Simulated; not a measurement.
# Cs2Er2Zn2Te6, PBE: a self-consistent calculation at fixed positions

Program: an electronic-structure code (development build), plane waves with its own PAW datasets. The cell matches entry 4312036 of the Crystallography Open Database, at 0.987 times its volume per atom.

## Input

Lengths are in Å, energies in eV and positions fractional. Keys for the starting density, mixing and convergence are left out.

```yaml
crystal:
  lattice:
    - [4.341897, 0.0, 0.0]
    - [2.170949, -8.317555, 0.0]
    - [0.0, 0.0, -11.485057]
  atoms:
    - { symbol: Cs, position: [0.74476, 0.51048, 0.75] }
    - { symbol: Cs, position: [0.25524, 0.48952, 0.25] }
    - { symbol: Er, position: [0.0, 0.0, 0.0] }
    - { symbol: Er, position: [0.0, 0.0, 0.5] }
    - { symbol: Zn, position: [0.46023, 0.07954, 0.75] }
    - { symbol: Zn, position: [0.53977, 0.92046, 0.25] }
    - { symbol: Te, position: [0.37794, 0.24412, 0.94475] }
    - { symbol: Te, position: [0.62206, 0.75588, 0.44475] }
    - { symbol: Te, position: [0.62206, 0.75588, 0.05525] }
    - { symbol: Te, position: [0.37794, 0.24412, 0.55525] }
    - { symbol: Te, position: [0.05881, 0.88238, 0.75] }
    - { symbol: Te, position: [0.94119, 0.11762, 0.25] }
kpoints:
  mp_grid: { grid: [4, 2, 2], shift: [0.0, 0.0, 0.5] }
magnetization:
  spin_polarized: false
scf:
  occupations: { method: fermi_dirac }
  lower_state_search: "off"
hamiltonian:
  pseudopotentials: { kind: paw }
  xc: pbe
basis:
  ecutwfc: 420
```

## Result

- Free energy: -84043.7453 eV per cell, -7003.6454 eV per atom (its zero depends on the PAW datasets)
- Energy extrapolated to zero smearing: -84043.1550 eV per cell
- Valence electrons: 182
- k-points at the start of the run: 6
- Spin: not polarised

Electrons near each atom are the smooth valence density's integral over a sphere (radii in Å: Cs 1.40, Er 1.40, Zn 1.40, Te 1.40). The spheres may overlap, only waves up to 11 Å⁻¹ are summed, and the values aren't ionic charges.

| Atom | Electrons |
|---|---|
| Cs 1 | 6.69 |
| Cs 2 | 6.69 |
| Er 3 | 20.00 |
| Er 4 | 20.00 |
| Zn 5 | 11.26 |
| Zn 6 | 11.26 |
| Te 7 | 14.20 |
| Te 8 | 14.20 |
| Te 9 | 14.20 |
| Te 10 | 14.20 |
| Te 11 | 14.23 |
| Te 12 | 14.23 |

Long-wave Fourier components of the smooth valence density, as its integral over the cell times exp(-iG·r), in electrons:

| h k l | d, Å | Re | Im |
|---|---|---|---|
| 0 1 0 | 8.318 | 69.8 | 0.00 |
| 0 1 1 | 6.737 | 9.86 | 0.00 |
| 0 1 -1 | 6.737 | -9.86 | 0.00 |
| 0 0 2 | 5.742 | 18.9 | 0.00 |
| 0 1 2 | 4.726 | 12.0 | 0.00 |
| 0 1 -2 | 4.726 | 12.0 | 0.00 |
| 1 0 0 | 4.201 | 3.13 | 0.00 |
| 1 1 0 | 4.201 | 3.13 | 0.00 |
| 0 2 0 | 4.159 | 9.23 | 0.00 |
| 1 0 1 | 3.946 | 14.8 | 0.00 |
| 1 0 -1 | 3.946 | -14.8 | 0.00 |
| 1 1 1 | 3.946 | -14.8 | 0.00 |
| 1 1 -1 | 3.946 | 14.8 | 0.00 |
| 0 2 1 | 3.910 | -4.56 | 0.00 |

This state isn't known to be the ground state.
